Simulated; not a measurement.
# O4Cu2Sr2, r2SCAN: a self-consistent calculation at fixed positions

Program: an electronic-structure code (development build), plane waves with its own PAW datasets. The cell is strained, with displaced atoms. It was generated, and needn't be a real material.

## Input

Lengths are in Å, energies in eV and positions fractional. Keys for the starting density, mixing and convergence are left out.

```yaml
crystal:
  lattice:
    - [3.648257, 0.003199, 0.001523]
    - [1.81682, -8.380328, -0.069217]
    - [-0.001656, -0.033311, -3.949563]
  atoms:
    - { symbol: O, position: [0.901924, 0.124292, 0.739326] }
    - { symbol: O, position: [0.030034, 0.902411, 0.23326] }
    - { symbol: O, position: [0.17416, 0.63932, 0.770191] }
    - { symbol: O, position: [0.834365, 0.356586, 0.254721] }
    - { symbol: Cu, position: [0.057049, 0.879813, 0.745084] }
    - { symbol: Cu, position: [0.938717, 0.135577, 0.240294] }
    - { symbol: Sr, position: [0.287555, 0.359531, 0.75849] }
    - { symbol: Sr, position: [0.711133, 0.63229, 0.238675] }
kpoints:
  mp_grid: { grid: [5, 2, 5], shift: [0.5, 0.5, 0.5] }
magnetization:
  spin_polarized: true
scf:
  occupations: { method: fermi_dirac }
hamiltonian:
  pseudopotentials: { kind: paw }
  xc: r2scan
basis:
  ecutwfc: 500
```

## Result

- Free energy: -22651.0192 eV per cell, -2831.3774 eV per atom (its zero depends on the PAW datasets)
- Energy extrapolated to zero smearing: -22650.9943 eV per cell
- Valence electrons: 82
- k-points at the start of the run: 25
- Spin: collinear
- Total spin moment of the cell: about 0.8 μB

Electrons near each atom are the smooth valence density's integral over a sphere (radii in Å: O 0.95, Cu 1.40, Sr 1.40). The spheres may overlap, only waves up to 11 Å⁻¹ are summed, and the values aren't ionic charges. The spin moments are the program's own, from other spheres that don't overlap.

| Atom | Electrons | Spin moment, μB |
|---|---|---|
| O 1 | 5.65 | 0.09 |
| O 2 | 5.65 | 0.12 |
| O 3 | 5.67 | 0.07 |
| O 4 | 5.71 | 0.00 |
| Cu 5 | 18.72 | 0.54 |
| Cu 6 | 19.11 | 0.01 |
| Sr 7 | 8.14 | 0.00 |
| Sr 8 | 8.09 | 0.00 |

Long-wave Fourier components of the smooth valence density, as the integral over the cell of the density times exp(-iG·r), in electrons:

| h k l | d, Å | Re | Im |
|---|---|---|---|
| 0 1 0 | 8.381 | 15.3 | -2.36 |
| 0 2 0 | 4.191 | -3.33 | -0.33 |
| 0 0 1 | 3.949 | 1.96 | 0.05 |
| 0 1 1 | 3.596 | -15.5 | 0.86 |
| 1 0 0 | 3.566 | 39.9 | 2.16 |
| 1 1 0 | 3.563 | 34.7 | 0.02 |
| 0 1 -1 | 3.550 | 14.8 | -0.51 |
| 1 -1 0 | 3.057 | 14.4 | 2.07 |
| 1 2 0 | 3.052 | 15.0 | -0.02 |
| 0 2 1 | 2.898 | -19.9 | -0.28 |
| 0 2 -1 | 2.850 | 19.5 | -2.38 |
| 0 3 0 | 2.794 | -9.89 | 4.97 |
| 1 0 -1 | 2.652 | -21.2 | 0.39 |
| 1 1 1 | 2.649 | -22.9 | 0.89 |

This state isn't known to be the ground state.
